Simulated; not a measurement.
# Ga8N7C, r2SCAN: a self-consistent calculation at fixed positions

Program: an electronic-structure code (development build), plane waves with its own PAW datasets. The cell is a crystal's, with a point defect. It was generated, and needn't be a real material.

## Input

Lengths are in Å, energies in eV and positions fractional. Keys for the starting density, mixing and convergence are left out.

```yaml
crystal:
  lattice:
    - [0.0, 4.47677219, 4.47677219]
    - [4.47677219, 0.0, 4.47677219]
    - [4.47677219, 4.47677219, 0.0]
  atoms:
    - { symbol: Ga, position: [0.0, 0.0, 0.0] }
    - { symbol: Ga, position: [0.0, 0.0, 0.5] }
    - { symbol: Ga, position: [0.0, 0.5, 0.0] }
    - { symbol: Ga, position: [0.0, 0.5, 0.5] }
    - { symbol: Ga, position: [0.5, 0.0, 0.0] }
    - { symbol: Ga, position: [0.5, 0.0, 0.5] }
    - { symbol: Ga, position: [0.5, 0.5, 0.0] }
    - { symbol: Ga, position: [0.5, 0.5, 0.5] }
    - { symbol: "N", position: [0.125, 0.125, 0.125] }
    - { symbol: "N", position: [0.125, 0.125, 0.625] }
    - { symbol: "N", position: [0.125, 0.625, 0.125] }
    - { symbol: "N", position: [0.125, 0.625, 0.625] }
    - { symbol: "N", position: [0.625, 0.125, 0.125] }
    - { symbol: "N", position: [0.625, 0.125, 0.625] }
    - { symbol: "N", position: [0.625, 0.625, 0.125] }
    - { symbol: C, position: [0.625, 0.625, 0.625], spin: 1.0 }
kpoints:
  mp_grid: { grid: [4, 4, 4], shift: [0.0, 0.0, 0.0] }
magnetization:
  spin_polarized: true
scf:
  occupations: { method: fermi_dirac, width: 0.0255 }
hamiltonian:
  pseudopotentials: { kind: paw }
  xc: r2scan
basis:
  ecutwfc: 500
```

## Result

- Free energy: -33274.1252 eV per cell, -2079.6328 eV per atom (its zero depends on the PAW datasets)
- Energy extrapolated to zero smearing: -33274.1213 eV per cell
- Valence electrons: 143
- k-points at the start of the run: 8
- Spin: collinear, with every site's spin moment under 0.01 μB

Electrons near each atom are the smooth valence density's integral over a sphere (radii in Å: Ga 1.40, N 1.02, C 1.06). The spheres may overlap, only waves up to 11 Å⁻¹ are summed, and the values aren't ionic charges.

| Atom | Electrons |
|---|---|
| Ga 1 | 13.07 |
| Ga 2 | 13.07 |
| Ga 3 | 13.07 |
| Ga 4 | 13.12 |
| Ga 5 | 13.07 |
| Ga 6 | 13.12 |
| Ga 7 | 13.12 |
| Ga 8 | 13.12 |
| N 9 | 5.06 |
| N 10 | 5.04 |
| N 11 | 5.04 |
| N 12 | 5.04 |
| N 13 | 5.04 |
| N 14 | 5.04 |
| N 15 | 5.04 |
| C 16 | 4.00 |

Long-wave Fourier components of the smooth valence density, as its integral over the cell times exp(-iG·r), in electrons:

| h k l | d, Å | Re | Im |
|---|---|---|---|
| 0 0 1 | 5.169 | 0.67 | -0.67 |
| 0 1 0 | 5.169 | 0.67 | -0.67 |
| 1 0 0 | 5.169 | 0.67 | -0.67 |
| 1 1 1 | 5.169 | -0.67 | -0.67 |
| 0 1 1 | 4.477 | 0.00 | 0.94 |
| 1 0 1 | 4.477 | 0.00 | 0.94 |
| 1 1 0 | 4.477 | 0.00 | 0.94 |
| 1 2 1 | 3.166 | 1.00 | 0.00 |
| 2 1 1 | 3.166 | 1.00 | 0.00 |
| 0 1 -1 | 3.166 | -1.00 | 0.00 |
| 1 0 -1 | 3.166 | -1.00 | 0.00 |
| 1 1 2 | 3.166 | 1.00 | 0.00 |
| 1 -1 0 | 3.166 | -1.00 | 0.00 |
| 0 1 2 | 2.700 | -0.71 | -0.71 |

This state isn't known to be the ground state.
